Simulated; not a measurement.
# Bi2Y2Se2, a composed functional: a self-consistent calculation at fixed positions

Program: an electronic-structure code (development build), plane waves with its own PAW datasets. The cell is a known structure type with other elements put in, then strained and with its atoms displaced. It was generated, and needn't be a real material.

## Input

Lengths are in Å, energies in eV and positions fractional. Keys for the starting density, mixing and convergence are left out.

```yaml
crystal:
  lattice:
    - [4.169456, 0.006458, 0.035926]
    - [0.006458, 4.088489, 0.020016]
    - [0.076013, 0.042351, 8.527271]
  atoms:
    - { symbol: Bi, position: [0.997716, 0.99745, 0.003626] }
    - { symbol: Bi, position: [0.491674, 0.500844, 0.978693] }
    - { symbol: "Y", position: [0.006606, 0.515343, 0.281795] }
    - { symbol: "Y", position: [0.49431, 0.976028, 0.728515] }
    - { symbol: Se, position: [0.007911, 0.504218, 0.632955] }
    - { symbol: Se, position: [0.509054, 0.007297, 0.374705] }
kpoints:
  mp_grid: { grid: [4, 5, 2], shift: [0.5, 0.0, 0.0] }
magnetization:
  spin_polarized: false
scf:
  occupations: { method: fermi_dirac }
  lower_state_search: "off"
hamiltonian:
  pseudopotentials: { kind: paw }
  xc: { exchange: r2scan, correlation: pbesol }
basis:
  ecutwfc: 500
```

## Result

- Free energy: -43560.4904 eV per cell, -7260.0817 eV per atom (its zero depends on the PAW datasets)
- Energy extrapolated to zero smearing: -43560.4875 eV per cell
- Valence electrons: 84
- k-points at the start of the run: 20
- Spin: not polarised

Electrons near each atom are the smooth valence density's integral over a sphere (radii in Å: Bi 1.40, Y 1.40, Se 1.40). The spheres may overlap, only waves up to 11 Å⁻¹ are summed, and the values aren't ionic charges.

| Atom | Electrons |
|---|---|
| Bi 1 | 13.18 |
| Bi 2 | 13.20 |
| Y 3 | 8.76 |
| Y 4 | 8.88 |
| Se 5 | 15.16 |
| Se 6 | 15.15 |

Long-wave Fourier components of the smooth valence density, as its integral over the cell times exp(-iG·r), in electrons:

| h k l | d, Å | Re | Im |
|---|---|---|---|
| 0 0 1 | 8.526 | 2.99 | 2.14 |
| 0 0 2 | 4.263 | 5.89 | 3.25 |
| 1 0 0 | 4.169 | -0.04 | -0.86 |
| 0 1 0 | 4.088 | -0.01 | 1.72 |
| 1 0 1 | 3.771 | 1.10 | 3.32 |
| 1 0 -1 | 3.720 | -0.91 | -4.12 |
| 0 1 1 | 3.701 | -0.93 | -6.75 |
| 0 1 -1 | 3.672 | 1.09 | 7.03 |
| 1 0 2 | 3.007 | -1.56 | -20.9 |
| 0 1 2 | 2.965 | 1.90 | 14.9 |
| 1 0 -2 | 2.955 | 0.50 | 20.9 |
| 0 1 -2 | 2.936 | 0.30 | -17.0 |
| 1 1 0 | 2.923 | -15.9 | 2.28 |
| 1 -1 0 | 2.915 | -16.1 | 1.10 |

This state isn't known to be the ground state.
